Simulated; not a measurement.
# Li2Co2As8, PBE: a self-consistent calculation at fixed positions

Program: an electronic-structure code (development build), plane waves with its own PAW datasets. The cell is disordered. It was generated, and needn't be a real material.

## Input

Lengths are in Å, energies in eV and positions fractional. Keys for the starting density, mixing and convergence are left out.

```yaml
crystal:
  lattice:
    - [6.213908, 0.376471, -0.562406]
    - [-1.167149, 6.136817, 0.838459]
    - [1.144615, 1.051301, 5.997201]
  atoms:
    - { symbol: Li, position: [0.928472, 0.765044, 0.670923] }
    - { symbol: Li, position: [0.673382, 0.557809, 0.426686] }
    - { symbol: Co, position: [0.131061, 0.348712, 0.895397] }
    - { symbol: Co, position: [0.739756, 0.139881, 0.627106] }
    - { symbol: As, position: [0.680552, 0.900669, 0.058908] }
    - { symbol: As, position: [0.3123, 0.741072, 0.449693] }
    - { symbol: As, position: [0.080046, 0.121981, 0.330362] }
    - { symbol: As, position: [0.483937, 0.666039, 0.81584] }
    - { symbol: As, position: [0.755443, 0.456735, 0.031136] }
    - { symbol: As, position: [0.499192, 0.146665, 0.293607] }
    - { symbol: As, position: [0.264636, 0.995082, 0.803256] }
    - { symbol: As, position: [0.092158, 0.646141, 0.154857] }
kpoints:
  mp_grid: { grid: [3, 3, 3], shift: [0.0, 0.5, 0.0] }
magnetization:
  spin_polarized: false
scf:
  occupations: { method: fermi_dirac }
  lower_state_search: "off"
hamiltonian:
  pseudopotentials: { kind: paw }
  xc: pbe
basis:
  ecutwfc: 420
```

## Result

- Free energy: -49506.1612 eV per cell, -4125.5134 eV per atom (its zero depends on the PAW datasets)
- Energy extrapolated to zero smearing: -49505.9993 eV per cell
- Valence electrons: 160
- k-points at the start of the run: 14
- Spin: not polarised

Electrons near each atom are the smooth valence density's integral over a sphere (radii in Å: Li 1.40, Co 1.39, As 1.40). The spheres may overlap, only waves up to 11 Å⁻¹ are summed, and the values aren't ionic charges.

| Atom | Electrons |
|---|---|
| Li 1 | 2.85 |
| Li 2 | 2.69 |
| Co 3 | 16.21 |
| Co 4 | 16.16 |
| As 5 | 13.86 |
| As 6 | 14.06 |
| As 7 | 13.82 |
| As 8 | 14.07 |
| As 9 | 14.10 |
| As 10 | 14.11 |
| As 11 | 13.86 |
| As 12 | 13.94 |

Long-wave Fourier components of the smooth valence density, as its integral over the cell times exp(-iG·r), in electrons:

| h k l | d, Å | Re | Im |
|---|---|---|---|
| 1 0 0 | 6.122 | -4.50 | -7.92 |
| 0 1 0 | 5.996 | 12.2 | -1.21 |
| 0 0 1 | 5.916 | 18.0 | -0.39 |
| 0 1 1 | 4.958 | -22.1 | 3.94 |
| 1 -1 0 | 4.707 | -22.3 | 13.7 |
| 1 0 1 | 4.611 | 8.12 | -0.63 |
| 1 0 -1 | 3.969 | 6.15 | 13.1 |
| 1 1 0 | 3.957 | 1.00 | -12.9 |
| 1 -1 -1 | 3.886 | 26.7 | -4.37 |
| 1 1 1 | 3.821 | -14.5 | 0.20 |
| 0 1 -1 | 3.724 | -21.7 | 5.75 |
| 1 -1 1 | 3.510 | -8.98 | 7.08 |
| 2 0 0 | 3.061 | -17.6 | -28.2 |
| 0 2 1 | 3.037 | 5.47 | 36.1 |

This state isn't known to be the ground state.
